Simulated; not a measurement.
# Rh4Si3Dy4, r2SCAN: a self-consistent calculation at fixed positions

Program: an electronic-structure code (development build), plane waves with its own PAW datasets. The cell is a crystal's, with a point defect. It was generated, and needn't be a real material.

## Input

Lengths are in Å, energies in eV and positions fractional. Keys for the starting density, mixing and convergence are left out.

```yaml
crystal:
  lattice:
    - [5.940434, 3.392716, 0.019591]
    - [-2.070528, 3.549264, -0.097111]
    - [2.039326, 3.330674, 7.294295]
  atoms:
    - { symbol: Rh, position: [0.046336, 0.403912, 0.255257] }
    - { symbol: Rh, position: [0.571296, 0.910374, 0.210308] }
    - { symbol: Rh, position: [0.466336, 0.135493, 0.740799] }
    - { symbol: Rh, position: [0.962673, 0.661486, 0.738102] }
    - { symbol: Si, position: [0.312634, 0.673765, 0.766671] }
    - { symbol: Si, position: [0.787853, 0.104158, 0.764137] }
    - { symbol: Si, position: [0.239035, 0.884651, 0.22185] }
    - { symbol: Dy, position: [0.989728, 0.986426, 0.995836] }
    - { symbol: Dy, position: [0.515684, 0.552276, 0.97607] }
    - { symbol: Dy, position: [0.252909, 0.245826, 0.513987] }
    - { symbol: Dy, position: [0.73739, 0.706222, 0.509693] }
kpoints:
  mp_grid: { grid: [3, 5, 3], shift: [0.0, 0.0, 0.0] }
magnetization:
  spin_polarized: false
scf:
  occupations: { method: fermi_dirac, width: 0.0484 }
  lower_state_search: standard
hamiltonian:
  pseudopotentials: { kind: paw }
  xc: r2scan
basis:
  ecutwfc: 500
```

## Result

- Free energy: -70038.3272 eV per cell, -6367.1207 eV per atom (its zero depends on the PAW datasets)
- Energy extrapolated to zero smearing: -70038.1670 eV per cell
- Valence electrons: 160
- k-points at the start of the run: 23
- Spin: not polarised

Electrons near each atom are the smooth valence density's integral over a sphere (radii in Å: Rh 1.40, Si 1.40, Dy 1.40). The spheres may overlap, only waves up to 11 Å⁻¹ are summed, and the values aren't ionic charges.

| Atom | Electrons |
|---|---|
| Rh 1 | 16.44 |
| Rh 2 | 16.44 |
| Rh 3 | 16.94 |
| Rh 4 | 16.74 |
| Si 5 | 4.20 |
| Si 6 | 4.10 |
| Si 7 | 3.84 |
| Dy 8 | 18.03 |
| Dy 9 | 18.13 |
| Dy 10 | 17.91 |
| Dy 11 | 17.98 |

Long-wave Fourier components of the smooth valence density, as its integral over the cell times exp(-iG·r), in electrons:

| h k l | d, Å | Re | Im |
|---|---|---|---|
| 0 0 1 | 7.327 | 2.43 | 9.65 |
| 1 0 1 | 6.211 | -3.47 | -0.29 |
| 1 0 0 | 6.186 | -1.18 | 2.49 |
| 0 1 0 | 4.003 | 1.17 | 8.39 |
| 1 0 2 | 3.985 | -1.44 | 5.19 |
| 1 0 -1 | 3.965 | -1.43 | 6.96 |
| 0 1 1 | 3.906 | 6.30 | 7.69 |
| 0 0 2 | 3.663 | 3.19 | -7.62 |
| 1 -1 0 | 3.534 | 29.0 | -1.37 |
| 1 1 1 | 3.506 | 30.7 | 6.85 |
| 2 0 1 | 3.420 | 26.5 | 1.80 |
| 1 -1 1 | 3.239 | 34.4 | 17.1 |
| 0 1 -1 | 3.219 | 8.47 | 8.11 |
| 1 1 0 | 3.210 | -36.5 | 1.74 |

This state isn't known to be the ground state.
